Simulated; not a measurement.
# Na4HgP2, PBE: a self-consistent calculation at fixed positions

Program: an electronic-structure code (development build), plane waves with its own PAW datasets. The cell matches entry 7222946 of the Crystallography Open Database, at 0.990 times its volume per atom.

## Input

Lengths are in Å, energies in eV and positions fractional. Keys for the starting density, mixing and convergence are left out.

```yaml
crystal:
  lattice:
    - [4.990742, 0.0, 0.0]
    - [-2.495371, 4.322114, 0.0]
    - [0.0, -2.881406, 8.4531]
  atoms:
    - { symbol: Na, position: [0.2075, 0.415, 0.6225] }
    - { symbol: Na, position: [0.7925, 0.585, 0.3775] }
    - { symbol: Hg, position: [0.0, 0.0, 0.0] }
    - { symbol: P, position: [0.0933, 0.1866, 0.2799] }
    - { symbol: P, position: [0.9067, 0.8134, 0.7201] }
    - { symbol: Na, position: [0.4019, 0.8038, 0.2057] }
    - { symbol: Na, position: [0.5981, 0.1962, 0.7943] }
kpoints:
  mp_grid: { grid: [4, 5, 2], shift: [0.5, 0.0, 0.0] }
magnetization:
  spin_polarized: false
scf:
  occupations: { method: fermi_dirac, width: 0.0982 }
  lower_state_search: "off"
hamiltonian:
  pseudopotentials: { kind: paw }
  xc: pbe
basis:
  ecutwfc: 420
```

## Result

- Free energy: -21273.0915 eV per cell, -3039.0131 eV per atom (its zero depends on the PAW datasets)
- Energy extrapolated to zero smearing: -21273.0911 eV per cell
- Valence electrons: 66
- k-points at the start of the run: 20
- Spin: not polarised

Electrons near each atom are the smooth valence density's integral over a sphere (radii in Å: Na 1.40, Hg 1.40, P 1.39). The spheres may overlap, only waves up to 11 Å⁻¹ are summed, and the values aren't ionic charges.

| Atom | Electrons |
|---|---|
| Na 1 | 8.28 |
| Na 2 | 8.28 |
| Hg 3 | 18.76 |
| P 4 | 4.49 |
| P 5 | 4.49 |
| Na 6 | 8.28 |
| Na 7 | 8.28 |

Long-wave Fourier components of the smooth valence density, as its integral over the cell times exp(-iG·r), in electrons:

| h k l | d, Å | Re | Im |
|---|---|---|---|
| 0 0 1 | 8.453 | 9.42 | 0.00 |
| 1 0 0 | 4.261 | 12.7 | 0.00 |
| 1 -1 0 | 4.261 | 12.7 | 0.00 |
| 0 1 -1 | 4.261 | 12.7 | 0.00 |
| 0 0 2 | 4.227 | -2.88 | 0.00 |
| 1 0 -1 | 4.091 | 9.81 | 0.00 |
| 1 -1 1 | 4.091 | 9.81 | 0.00 |
| 0 1 0 | 4.091 | 9.81 | 0.00 |
| 0 1 -2 | 3.571 | 6.39 | 0.00 |
| 1 0 1 | 3.571 | 6.39 | 0.00 |
| 1 -1 -1 | 3.571 | 6.39 | 0.00 |
| 0 1 1 | 3.290 | 36.2 | 0.00 |
| 1 0 -2 | 3.290 | 36.3 | 0.00 |
| 1 -1 2 | 3.290 | 36.3 | 0.00 |

This state isn't known to be the ground state.
